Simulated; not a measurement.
# Cs2Tb2Cd2Te6, RPBE +U: a self-consistent calculation at fixed positions

Program: an electronic-structure code (development build), plane waves with its own PAW datasets. The cell is strained, with displaced atoms. It was generated, and needn't be a real material.

## Input

Lengths are in Å, energies in eV and positions fractional. Keys for the starting density, mixing and convergence are left out.

```yaml
crystal:
  lattice:
    - [4.457311, -0.009927, 0.047789]
    - [2.24718, -8.169595, -0.013421]
    - [-0.125229, -0.052398, -11.186793]
  atoms:
    - { symbol: Cs, position: [0.737149, 0.505405, 0.244288] }
    - { symbol: Cs, position: [0.274986, 0.491618, 0.753708] }
    - { symbol: Tb, position: [0.977973, 0.015499, 0.495599] }
    - { symbol: Tb, position: [0.003724, 0.002588, 0.002388] }
    - { symbol: Cd, position: [0.449726, 0.06775, 0.247939] }
    - { symbol: Cd, position: [0.555698, 0.9005, 0.741895] }
    - { symbol: Te, position: [0.396705, 0.246407, 0.452763] }
    - { symbol: Te, position: [0.617887, 0.748565, 0.955703] }
    - { symbol: Te, position: [0.614485, 0.741186, 0.534289] }
    - { symbol: Te, position: [0.379942, 0.253276, 0.034196] }
    - { symbol: Te, position: [0.036596, 0.878644, 0.237278] }
    - { symbol: Te, position: [0.942161, 0.11361, 0.752526] }
kpoints:
  mp_grid: { grid: [4, 3, 2], shift: [0.5, 0.0, 0.5] }
magnetization:
  spin_polarized: false
scf:
  occupations: { method: fermi_dirac, width: 0.0632 }
hamiltonian:
  pseudopotentials: { kind: paw }
  xc: rpbe
  hubbard:
    projectors: all-electron-ortho-atomic
    sites: [{ species: Tb, l: f, u: 3.69, j: 0.85 }]
basis:
  ecutwfc: 420
```

## Result

- Free energy: -89729.9821 eV per cell, -7477.4985 eV per atom (its zero depends on the PAW datasets)
- Energy extrapolated to zero smearing: -89729.9757 eV per cell
- Valence electrons: 192
- k-points at the start of the run: 12
- Spin: not polarised

Electrons near each atom are the smooth valence density's integral over a sphere (radii in Å: Cs 1.40, Tb 1.40, Cd 1.40, Te 1.40). The spheres may overlap, only waves up to 11 Å⁻¹ are summed, and the values aren't ionic charges.

| Atom | Electrons |
|---|---|
| Cs 1 | 6.71 |
| Cs 2 | 6.71 |
| Tb 3 | 16.78 |
| Tb 4 | 16.83 |
| Cd 5 | 18.88 |
| Cd 6 | 18.86 |
| Te 7 | 14.27 |
| Te 8 | 14.24 |
| Te 9 | 14.21 |
| Te 10 | 14.22 |
| Te 11 | 14.33 |
| Te 12 | 14.28 |

Eigenvalues of the Hubbard occupation matrices (for one spin):

- Tb 3 4f: 0.02 0.05 0.09 1.00 1.00 1.00 1.00
- Tb 4 4f: 0.02 0.06 0.08 1.00 1.00 1.00 1.00

Long-wave Fourier components of the smooth valence density, as its integral over the cell times exp(-iG·r), in electrons:

| h k l | d, Å | Re | Im |
|---|---|---|---|
| 0 0 1 | 11.184 | 1.32 | -0.98 |
| 0 1 0 | 8.164 | 72.8 | 1.65 |
| 0 1 1 | 6.624 | -12.5 | -1.44 |
| 0 1 -1 | 6.565 | 12.9 | 3.08 |
| 0 0 2 | 5.592 | 4.98 | -0.30 |
| 0 1 2 | 4.634 | -4.33 | -6.37 |
| 0 1 -2 | 4.594 | -10.2 | -2.55 |
| 1 1 0 | 4.304 | -11.6 | -0.69 |
| 1 0 0 | 4.294 | -16.6 | 4.30 |
| 0 2 0 | 4.082 | 7.78 | -1.36 |
| 1 1 -1 | 4.043 | -15.1 | -1.43 |
| 1 0 -1 | 4.041 | 18.0 | -2.80 |
| 1 1 1 | 3.992 | 15.9 | 1.05 |
| 1 0 1 | 3.978 | -12.7 | -4.54 |

This state isn't known to be the ground state.
